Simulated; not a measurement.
# Mg4Pt2SiB, r2SCAN: a self-consistent calculation at fixed positions

Program: an electronic-structure code (development build), plane waves with its own PAW datasets. The cell is a crystal's, with a point defect. It was generated, and needn't be a real material.

## Input

Lengths are in Å, energies in eV and positions fractional. Keys for the starting density, mixing and convergence are left out.

```yaml
crystal:
  lattice:
    - [2.057382, 3.528717, 0.0391]
    - [-2.114944, 3.561951, -0.006385]
    - [0.091335, 0.037927, 8.363595]
  atoms:
    - { symbol: Mg, position: [0.321031, 0.348663, 0.571833] }
    - { symbol: Mg, position: [0.660254, 0.658009, 0.074065] }
    - { symbol: Mg, position: [0.327921, 0.355368, 0.921587] }
    - { symbol: Mg, position: [0.668857, 0.650672, 0.420858] }
    - { symbol: Pt, position: [0.342592, 0.331897, 0.241779] }
    - { symbol: Pt, position: [0.669322, 0.670327, 0.753038] }
    - { symbol: Si, position: [0.021822, 0.992575, 0.249598] }
    - { symbol: B, position: [0.971804, 0.009586, 0.738388] }
kpoints:
  mp_grid: { grid: [5, 5, 2], shift: [0.0, 0.0, 0.0] }
magnetization:
  spin_polarized: false
scf:
  occupations: { method: fermi_dirac }
  lower_state_search: "off"
hamiltonian:
  pseudopotentials: { kind: paw }
  xc: r2scan
basis:
  ecutwfc: 500
```

## Result

- Free energy: -33577.8162 eV per cell, -4197.2270 eV per atom (its zero depends on the PAW datasets)
- Energy extrapolated to zero smearing: -33577.7881 eV per cell
- Valence electrons: 83
- k-points at the start of the run: 26
- Spin: not polarised

Electrons near each atom are the smooth valence density's integral over a sphere (radii in Å: Mg 1.40, Pt 1.40, Si 1.40, B 1.15). The spheres may overlap, only waves up to 11 Å⁻¹ are summed, and the values aren't ionic charges.

| Atom | Electrons |
|---|---|
| Mg 1 | 9.13 |
| Mg 2 | 9.30 |
| Mg 3 | 9.18 |
| Mg 4 | 9.24 |
| Pt 5 | 17.47 |
| Pt 6 | 17.18 |
| Si 7 | 3.79 |
| B 8 | 2.39 |

Long-wave Fourier components of the smooth valence density, as its integral over the cell times exp(-iG·r), in electrons:

| h k l | d, Å | Re | Im |
|---|---|---|---|
| 0 0 1 | 8.362 | 0.98 | -0.78 |
| 0 0 2 | 4.181 | -12.9 | -0.50 |
| 0 1 0 | 3.621 | -26.9 | 0.44 |
| 1 0 0 | 3.570 | -24.5 | 0.08 |
| 1 1 0 | 3.545 | -22.3 | 0.36 |
| 0 1 -1 | 3.340 | 9.12 | 0.10 |
| 1 0 1 | 3.311 | -9.97 | 1.19 |
| 0 1 1 | 3.306 | -9.97 | 0.34 |
| 1 1 1 | 3.275 | 7.92 | -0.55 |
| 1 0 -1 | 3.256 | 7.48 | -1.52 |
| 1 1 -1 | 3.253 | -7.75 | 1.21 |
| 0 0 3 | 2.787 | -2.10 | -0.33 |
| 0 1 -2 | 2.757 | -0.23 | 0.56 |
| 1 0 2 | 2.747 | -0.56 | -0.93 |

This state isn't known to be the ground state.
